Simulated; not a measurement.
# O8Cd4Sn2, PBE: a self-consistent calculation at fixed positions

Program: an electronic-structure code (development build), plane waves with its own PAW datasets. The cell is strained, with displaced atoms. It was generated, and needn't be a real material.

## Input

Lengths are in Å, energies in eV and positions fractional. Keys for the starting density, mixing and convergence are left out.

```yaml
crystal:
  lattice:
    - [5.347032, 0.015881, 0.002226]
    - [0.028315, 9.548234, -0.112546]
    - [0.001282, -0.036343, 3.202048]
  atoms:
    - { symbol: O, position: [0.330372, 0.325119, 0.98011] }
    - { symbol: O, position: [0.617913, 0.680054, 0.011192] }
    - { symbol: O, position: [0.874792, 0.188464, 0.017294] }
    - { symbol: O, position: [0.137863, 0.80935, 0.990853] }
    - { symbol: Cd, position: [0.030347, 0.325066, 0.485186] }
    - { symbol: Cd, position: [0.969181, 0.678921, 0.480191] }
    - { symbol: Cd, position: [0.557756, 0.175125, 0.484483] }
    - { symbol: Cd, position: [0.447385, 0.821885, 0.47422] }
    - { symbol: Sn, position: [0.017665, 0.01059, 0.025212] }
    - { symbol: Sn, position: [0.510703, 0.49225, 0.002273] }
    - { symbol: O, position: [0.210217, 0.051431, 0.495659] }
    - { symbol: O, position: [0.800294, 0.954136, 0.468969] }
    - { symbol: O, position: [0.714065, 0.450799, 0.489308] }
    - { symbol: O, position: [0.291598, 0.558367, 0.495021] }
kpoints:
  mp_grid: { grid: [4, 2, 6], shift: [0.0, 0.0, 0.0] }
magnetization:
  spin_polarized: false
scf:
  occupations: { method: fermi_dirac, width: 0.0179 }
  lower_state_search: "off"
hamiltonian:
  pseudopotentials: { kind: paw }
  xc: pbe
basis:
  ecutwfc: 420
```

## Result

- Free energy: -49599.8661 eV per cell, -3542.8476 eV per atom (its zero depends on the PAW datasets)
- Energy extrapolated to zero smearing: -49599.8661 eV per cell
- Valence electrons: 156
- k-points at the start of the run: 28
- Spin: not polarised

Electrons near each atom are the smooth valence density's integral over a sphere (radii in Å: O 0.95, Cd 1.40, Sn 1.40). The spheres may overlap, only waves up to 11 Å⁻¹ are summed, and the values aren't ionic charges.

| Atom | Electrons |
|---|---|
| O 1 | 5.77 |
| O 2 | 5.76 |
| O 3 | 5.82 |
| O 4 | 5.73 |
| Cd 5 | 18.97 |
| Cd 6 | 18.86 |
| Cd 7 | 18.72 |
| Cd 8 | 18.80 |
| Sn 9 | 13.54 |
| Sn 10 | 13.48 |
| O 11 | 5.86 |
| O 12 | 5.77 |
| O 13 | 5.85 |
| O 14 | 5.78 |

Long-wave Fourier components of the smooth valence density, as its integral over the cell times exp(-iG·r), in electrons:

| h k l | d, Å | Re | Im |
|---|---|---|---|
| 0 1 0 | 9.546 | -0.68 | -0.81 |
| 1 0 0 | 5.347 | 2.54 | -1.41 |
| 0 2 0 | 4.773 | -16.4 | -0.94 |
| 1 1 0 | 4.677 | 8.45 | -3.05 |
| 1 -1 0 | 4.653 | -0.69 | 0.89 |
| 1 2 0 | 3.571 | 10.5 | -0.04 |
| 1 -2 0 | 3.550 | -13.7 | 1.02 |
| 0 0 1 | 3.201 | -38.9 | -9.62 |
| 0 3 0 | 3.182 | 1.31 | -5.15 |
| 0 1 -1 | 3.057 | -2.14 | 1.21 |
| 0 1 1 | 3.014 | 0.59 | -3.14 |
| 1 0 1 | 2.748 | 0.77 | -2.75 |
| 1 0 -1 | 2.746 | -2.71 | -0.61 |
| 1 3 0 | 2.742 | 53.0 | -3.00 |

This state isn't known to be the ground state.
